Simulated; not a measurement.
# CuC2N2S2, HSE06: a self-consistent calculation at fixed positions

Program: an electronic-structure code (development build), plane waves with its own PAW datasets. The cell is strained, with displaced atoms. It was generated, and needn't be a real material. It carries a charge of -1 e.

## Input

Lengths are in Å, energies in eV and positions fractional. Keys for the starting density, mixing and convergence are left out.

```yaml
crystal:
  lattice:
    - [3.941779, 0.019058, 0.006014]
    - [1.696713, 5.297393, -0.00083]
    - [0.539193, 1.125499, 6.012877]
  atoms:
    - { symbol: Cu, position: [0.030732, 0.995403, 0.993662] }
    - { symbol: C, position: [0.253143, 0.50969, 0.765008] }
    - { symbol: C, position: [0.811674, 0.476923, 0.214813] }
    - { symbol: "N", position: [0.810778, 0.292169, 0.155052] }
    - { symbol: "N", position: [0.171259, 0.707025, 0.845112] }
    - { symbol: S, position: [0.307698, 0.23168, 0.704033] }
    - { symbol: S, position: [0.665781, 0.78431, 0.291241] }
kpoints:
  mp_grid: { grid: [3, 2, 2], shift: [0, 0, 0] }
magnetization:
  spin_polarized: false
scf:
  occupations: { method: fermi_dirac }
hamiltonian:
  pseudopotentials: { kind: paw }
  xc: hse06
total_charge: -1
basis:
  ecutwfc: 420
```

## Result

The hybrid ran on the mesh above. Its free energy and density were then corrected to a 5×4×3 mesh, by adding the change that a PBE run showed between the two meshes.

- Free energy: -9692.3746 eV per cell, -1384.6249 eV per atom (its zero depends on the PAW datasets)
- Valence electrons: 50
- k-points at the start of the run: 8
- Spin: not polarised

Electrons near each atom are the smooth valence density's integral over a sphere (radii in Å: Cu 1.40, C 1.06, N 1.02, S 1.32). The spheres may overlap, only waves up to 11 Å⁻¹ are summed, and the values aren't ionic charges.

| Atom | Electrons |
|---|---|
| Cu 1 | 18.81 |
| C 2 | 4.70 |
| C 3 | 4.74 |
| N 4 | 5.40 |
| N 5 | 5.27 |
| S 6 | 5.81 |
| S 7 | 5.52 |

Long-wave Fourier components of the smooth valence density, as the integral over the cell of the density times exp(-iG·r), in electrons:

| h k l | d, Å | Re | Im |
|---|---|---|---|
| 0 0 1 | 6.013 | 21.1 | 0.74 |
| 0 1 0 | 5.200 | 9.94 | 0.22 |
| 0 1 1 | 4.346 | 14.5 | 0.67 |
| 1 0 0 | 3.746 | 16.9 | -3.28 |
| 0 1 -1 | 3.619 | 13.7 | 0.29 |
| 1 1 0 | 3.591 | 14.5 | -2.33 |
| 1 1 1 | 3.318 | 9.40 | -1.56 |
| 1 0 1 | 3.223 | 32.2 | -2.02 |
| 1 0 -1 | 3.138 | 2.53 | -2.81 |
| 0 0 2 | 3.006 | 3.57 | 0.50 |
| 1 1 -1 | 2.892 | 26.9 | -3.34 |
| 0 1 2 | 2.837 | 9.62 | 2.24 |
| 1 -1 0 | 2.683 | 9.96 | -2.60 |
| 0 2 0 | 2.600 | 8.10 | 1.52 |

This state isn't known to be the ground state.
